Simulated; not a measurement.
# Mn2C2O6, PBE: a self-consistent calculation at fixed positions

Program: an electronic-structure code (development build), plane waves with its own PAW datasets. The cell matches entry 1548822 of the Crystallography Open Database, at 0.975 times its volume per atom.

## Input

Lengths are in Å, energies in eV and positions fractional. Keys for the starting density, mixing and convergence are left out.

```yaml
crystal:
  lattice:
    - [2.36600122, 1.36601499, 5.16921448]
    - [-2.36600122, 1.36601499, 5.16921448]
    - [0.0, -2.73202007, 5.16921448]
  atoms:
    - { symbol: Mn, position: [0.0, 0.0, 0.0] }
    - { symbol: Mn, position: [0.5, 0.5, 0.5] }
    - { symbol: C, position: [0.25, 0.25, 0.25] }
    - { symbol: C, position: [0.75, 0.75, 0.75] }
    - { symbol: O, position: [0.5195, 0.9805, 0.25] }
    - { symbol: O, position: [0.25, 0.5195, 0.9805] }
    - { symbol: O, position: [0.9805, 0.25, 0.5195] }
    - { symbol: O, position: [0.4805, 0.0195, 0.75] }
    - { symbol: O, position: [0.75, 0.4805, 0.0195] }
    - { symbol: O, position: [0.0195, 0.75, 0.4805] }
  symmetry: { detect: false, time_reversal: true }
kpoints:
  mp_grid: { grid: [5, 5, 5], shift: [0.5, 0.5, 0.5] }
magnetization:
  spin_polarized: true
scf:
  occupations: { method: fermi_dirac }
  lower_state_search: "off"
hamiltonian:
  pseudopotentials: { kind: paw }
  xc: pbe
basis:
  ecutwfc: 420
```

## Result

- Free energy: -11703.4373 eV per cell, -1170.3437 eV per atom (its zero depends on the PAW datasets)
- Energy extrapolated to zero smearing: -11703.4373 eV per cell
- Valence electrons: 74
- k-points at the start of the run: 63
- Spin: collinear
- Total spin moment of the cell: about 0.0 μB

Electrons near each atom are the smooth valence density's integral over a sphere (radii in Å: Mn 1.40, C 1.06, O 0.95). The spheres may overlap, only waves up to 11 Å⁻¹ are summed, and the values aren't ionic charges. The spin moments are the program's own, from other spheres that don't overlap.

| Atom | Electrons | Spin moment, μB |
|---|---|---|
| Mn 1 | 14.12 | -4.15 |
| Mn 2 | 14.12 | 4.15 |
| C 3 | 6.10 | 0.00 |
| C 4 | 6.10 | 0.00 |
| O 5 | 6.00 | 0.00 |
| O 6 | 6.00 | 0.00 |
| O 7 | 6.00 | 0.00 |
| O 8 | 6.00 | 0.00 |
| O 9 | 6.00 | 0.00 |
| O 10 | 6.00 | 0.00 |

Long-wave Fourier components of the smooth valence density, as its integral over the cell times exp(-iG·r), in electrons:

| h k l | d, Å | Re | Im |
|---|---|---|---|
| 1 1 0 | 3.623 | 10.5 | 0.00 |
| 0 1 1 | 3.623 | 10.5 | 0.00 |
| 1 0 1 | 3.623 | 10.5 | 0.00 |
| 1 2 1 | 2.816 | 30.1 | 0.00 |
| 2 1 1 | 2.816 | 30.1 | 0.00 |
| 1 1 2 | 2.816 | 30.1 | 0.00 |
| 2 2 2 | 2.585 | -8.72 | 0.00 |
| 0 1 -1 | 2.366 | 11.5 | 0.00 |
| 1 0 -1 | 2.366 | 11.5 | 0.00 |
| 1 -1 0 | 2.366 | 11.5 | 0.00 |
| 1 2 0 | 2.151 | -14.9 | 0.00 |
| 2 1 0 | 2.151 | 14.9 | 0.00 |
| 0 2 1 | 2.151 | 14.9 | 0.00 |
| 2 0 1 | 2.151 | -14.9 | 0.00 |

This state isn't known to be the ground state.
